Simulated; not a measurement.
# Ni2K2O4, PBE: a self-consistent calculation at fixed positions

Program: an electronic-structure code (development build), plane waves with its own PAW datasets. The cell is a known structure type with other elements put in, at an estimated volume. It was generated, and needn't be a real material.

## Input

Lengths are in Å, energies in eV and positions fractional. Keys for the starting density, mixing and convergence are left out.

```yaml
crystal:
  lattice:
    - [0.0, 3.806162, 3.806162]
    - [3.806162, 0.0, 3.806162]
    - [3.806162, 3.806162, 0.0]
  atoms:
    - { symbol: Ni, position: [0.125, 0.125, 0.125], spin: 2, spin_axis: [-0.59282, -0.6908, 0.41395] }
    - { symbol: Ni, position: [0.875, 0.875, 0.875], spin: 2, spin_axis: [-0.24047, -0.97053, 0.01555] }
    - { symbol: K, position: [0.375, 0.375, 0.375] }
    - { symbol: K, position: [0.625, 0.625, 0.625] }
    - { symbol: O, position: [0.0, 0.0, 0.0] }
    - { symbol: O, position: [0.5, 0.0, 0.0] }
    - { symbol: O, position: [0.0, 0.0, 0.5] }
    - { symbol: O, position: [0.0, 0.5, 0.0] }
kpoints:
  mp_grid: { grid: [4, 4, 4], shift: [0.0, 0.0, 0.0] }
magnetization:
  noncollinear: true
  spin_orbit: false
scf:
  occupations: { method: fermi_dirac, width: 0.0786 }
hamiltonian:
  pseudopotentials: { kind: paw }
  xc: pbe
basis:
  ecutwfc: 420
```

## Result

- Free energy: -17019.4277 eV per cell, -2127.4285 eV per atom (its zero depends on the PAW datasets)
- Energy extrapolated to zero smearing: -17019.3865 eV per cell
- Valence electrons: 78
- k-points at the start of the run: 8
- Spin: spinor wavefunctions, with every site's spin moment under 0.01 μB

Electrons near each atom are the smooth valence density's integral over a sphere (radii in Å: Ni 1.38, K 1.40, O 0.95). The spheres may overlap, only waves up to 11 Å⁻¹ are summed, and the values aren't ionic charges.

| Atom | Electrons |
|---|---|
| Ni 1 | 20.85 |
| Ni 2 | 20.85 |
| K 3 | 7.86 |
| K 4 | 7.86 |
| O 5 | 5.90 |
| O 6 | 5.90 |
| O 7 | 5.90 |
| O 8 | 5.90 |

Long-wave Fourier components of the smooth valence density, as its integral over the cell times exp(-iG·r), in electrons:

| h k l | d, Å | Re | Im |
|---|---|---|---|
| 0 1 0 | 4.395 | 23.3 | 0.00 |
| 1 0 0 | 4.395 | 23.3 | 0.00 |
| 1 1 1 | 4.395 | -23.3 | 0.00 |
| 0 0 1 | 4.395 | 23.3 | 0.00 |
| 1 -1 0 | 2.691 | 34.4 | 0.00 |
| 0 1 -1 | 2.691 | 34.4 | 0.00 |
| 1 0 -1 | 2.691 | 34.4 | 0.00 |
| 1 2 1 | 2.691 | -34.4 | 0.00 |
| 2 1 1 | 2.691 | -34.4 | 0.00 |
| 1 1 2 | 2.691 | -34.4 | 0.00 |
| 0 2 1 | 2.295 | -3.86 | 0.00 |
| 1 2 0 | 2.295 | -3.86 | 0.00 |
| 1 -1 1 | 2.295 | 3.86 | 0.00 |
| 1 -1 -1 | 2.295 | 3.86 | 0.00 |

A later search on this cell and these settings reached a state 1.5 meV per atom lower, so the state above isn't the ground state.
